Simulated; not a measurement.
# O7W2CuLi2, PBEsol +U: a self-consistent calculation at fixed positions

Program: an electronic-structure code (development build), plane waves with its own PAW datasets. The cell is a crystal's, with a point defect. It was generated, and needn't be a real material.

## Input

Lengths are in Å, energies in eV and positions fractional. Keys for the starting density, mixing and convergence are left out.

```yaml
crystal:
  lattice:
    - [5.089431, -0.063017, 0.149025]
    - [2.223618, 4.990161, 0.161284]
    - [0.563557, 2.041567, 5.974475]
  atoms:
    - { symbol: O, position: [0.29341, 0.269515, 0.067004], spin: 0.0 }
    - { symbol: O, position: [0.721675, 0.740697, 0.914517], spin: 0.0 }
    - { symbol: W, position: [0.265301, 0.96077, 0.351804], spin: 1.0 }
    - { symbol: W, position: [0.701654, 0.033789, 0.678951], spin: 1.0 }
    - { symbol: Cu, position: [0.541614, 0.490504, 0.015585], spin: 1.0 }
    - { symbol: O, position: [0.137657, 0.772064, 0.645852], spin: 0.0 }
    - { symbol: Li, position: [0.96169, 0.568085, 0.236829], spin: 0.0 }
    - { symbol: Li, position: [0.050597, 0.423131, 0.767927], spin: 0.0 }
    - { symbol: O, position: [0.230795, 0.77226, 0.178724], spin: 0.0 }
    - { symbol: O, position: [0.744149, 0.253615, 0.80078], spin: 0.0 }
    - { symbol: O, position: [0.641258, 0.796723, 0.430675], spin: 0.0 }
    - { symbol: O, position: [0.336028, 0.212258, 0.534681], spin: 0.0 }
kpoints:
  mp_grid: { grid: [4, 4, 3], shift: [0.5, 0.5, 0.5] }
magnetization:
  spin_polarized: true
scf:
  occupations: { method: fermi_dirac, width: 0.0153 }
  lower_state_search: "off"
hamiltonian:
  pseudopotentials: { kind: paw }
  xc: pbesol
  hubbard:
    projectors: all-electron-ortho-atomic
    sites:
      - { species: Cu, l: d, u_eff: 2.26 }
      - { species: W, l: d, u_eff: 1.4 }
basis:
  ecutwfc: 420
```

## Result

- Free energy: -31432.1784 eV per cell, -2619.3482 eV per atom (its zero depends on the PAW datasets)
- Energy extrapolated to zero smearing: -31432.1784 eV per cell
- Valence electrons: 95
- k-points at the start of the run: 24
- Spin: collinear
- Total spin moment of the cell: about 1.0 μB

Electrons near each atom are the smooth valence density's integral over a sphere (radii in Å: O 0.95, W 1.40, Cu 1.40, Li 1.40). The spheres may overlap, only waves up to 11 Å⁻¹ are summed, and the values aren't ionic charges. The spin moments are the program's own, from other spheres that don't overlap.

| Atom | Electrons | Spin moment, μB |
|---|---|---|
| O 1 | 5.62 | 0.02 |
| O 2 | 5.86 | 0.05 |
| W 3 | 13.23 | 0.09 |
| W 4 | 13.63 | 0.07 |
| Cu 5 | 18.84 | 0.05 |
| O 6 | 5.68 | 0.05 |
| Li 7 | 2.89 | 0.01 |
| Li 8 | 3.12 | 0.00 |
| O 9 | 5.69 | -0.01 |
| O 10 | 5.79 | -0.01 |
| O 11 | 5.71 | 0.03 |
| O 12 | 5.70 | 0.00 |

Long-wave Fourier components of the smooth valence density, as its integral over the cell times exp(-iG·r), in electrons:

| h k l | d, Å | Re | Im |
|---|---|---|---|
| 0 0 1 | 5.915 | 6.46 | 3.51 |
| 0 1 0 | 4.713 | 2.21 | 4.42 |
| 1 0 0 | 4.673 | -20.4 | -0.81 |
| 0 1 1 | 4.520 | -20.8 | -1.81 |
| 1 1 0 | 4.226 | 7.42 | 0.05 |
| 1 1 1 | 4.003 | -0.69 | -1.79 |
| 1 0 -1 | 3.729 | 9.53 | 5.26 |
| 1 0 1 | 3.607 | -32.0 | 10.2 |
| 0 1 -1 | 3.190 | -33.9 | -5.38 |
| 1 1 -1 | 3.061 | 28.8 | -3.00 |
| 0 1 2 | 3.014 | -21.3 | 0.81 |
| 0 0 2 | 2.958 | 8.57 | -4.50 |
| 1 -1 0 | 2.821 | 7.89 | -8.84 |
| 1 1 2 | 2.818 | 16.2 | -12.6 |

This state isn't known to be the ground state.
